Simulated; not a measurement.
# Si2Co2Eu, PBE +U: a self-consistent calculation at fixed positions

Program: an electronic-structure code (development build), plane waves with its own PAW datasets. The cell is a known structure type with other elements put in, at an estimated volume. It was generated, and needn't be a real material.

## Input

Lengths are in Å, energies in eV and positions fractional. Keys for the starting density, mixing and convergence are left out.

```yaml
crystal:
  lattice:
    - [0.0, 3.96191502, 0.0]
    - [3.96191502, 0.0, 0.0]
    - [1.98095801, 1.98095801, -5.30300835]
  atoms:
    - { symbol: Si, position: [0.378, 0.378, 0.244] }
    - { symbol: Si, position: [0.622, 0.622, 0.756] }
    - { symbol: Co, position: [0.75, 0.25, 0.5], spin: 3.0 }
    - { symbol: Co, position: [0.25, 0.75, 0.5], spin: -3.0 }
    - { symbol: Eu, position: [0.0, 0.0, 0.0], spin: 7.0 }
kpoints:
  mp_grid: { grid: [5, 5, 4], shift: [0.0, 0.0, 0.0] }
magnetization:
  spin_polarized: true
scf:
  occupations: { method: gaussian, width: 0.0225 }
hamiltonian:
  pseudopotentials: { kind: paw }
  xc: pbe
  hubbard:
    projectors: all-electron-ortho-atomic
    sites: [{ species: Co, l: d, u_eff: 5.04 }]
basis:
  ecutwfc: 420
```

## Result

- Free energy: -20287.6310 eV per cell, -4057.5262 eV per atom (its zero depends on the PAW datasets)
- Energy extrapolated to zero smearing: -20287.6303 eV per cell
- Valence electrons: 59
- k-points at the start of the run: 33
- Spin: collinear
- Total spin moment of the cell: about 6.5 μB

Electrons near each atom are the smooth valence density's integral over a sphere (radii in Å: Si 1.40, Co 1.39, Eu 1.40). The spheres may overlap, only waves up to 11 Å⁻¹ are summed, and the values aren't ionic charges. The spin moments are the program's own, from other spheres that don't overlap.

| Atom | Electrons | Spin moment, μB |
|---|---|---|
| Si 1 | 3.56 | -0.03 |
| Si 2 | 3.56 | -0.03 |
| Co 3 | 16.70 | 1.77 |
| Co 4 | 16.70 | -1.84 |
| Eu 5 | 14.81 | 6.52 |

Long-wave Fourier components of the smooth valence density, as its integral over the cell times exp(-iG·r), in electrons:

| h k l | d, Å | Re | Im |
|---|---|---|---|
| 0 0 1 | 5.303 | -16.6 | 0.00 |
| 0 1 1 | 3.711 | 8.90 | 0.00 |
| 1 0 1 | 3.711 | 8.90 | 0.00 |
| 0 1 0 | 3.711 | 8.89 | 0.00 |
| 1 0 0 | 3.711 | 8.89 | 0.00 |
| 1 1 1 | 2.801 | -13.5 | 0.00 |
| 1 -1 0 | 2.801 | -13.5 | 0.00 |
| 0 0 2 | 2.651 | 30.5 | 0.00 |
| 0 1 2 | 2.638 | 9.42 | 0.00 |
| 0 1 -1 | 2.638 | 9.42 | 0.01 |
| 1 0 2 | 2.638 | 9.42 | 0.00 |
| 1 0 -1 | 2.638 | 9.42 | -0.01 |
| 1 1 0 | 2.477 | 30.4 | 0.00 |
| 1 1 2 | 2.477 | 30.4 | 0.00 |

This state isn't known to be the ground state.
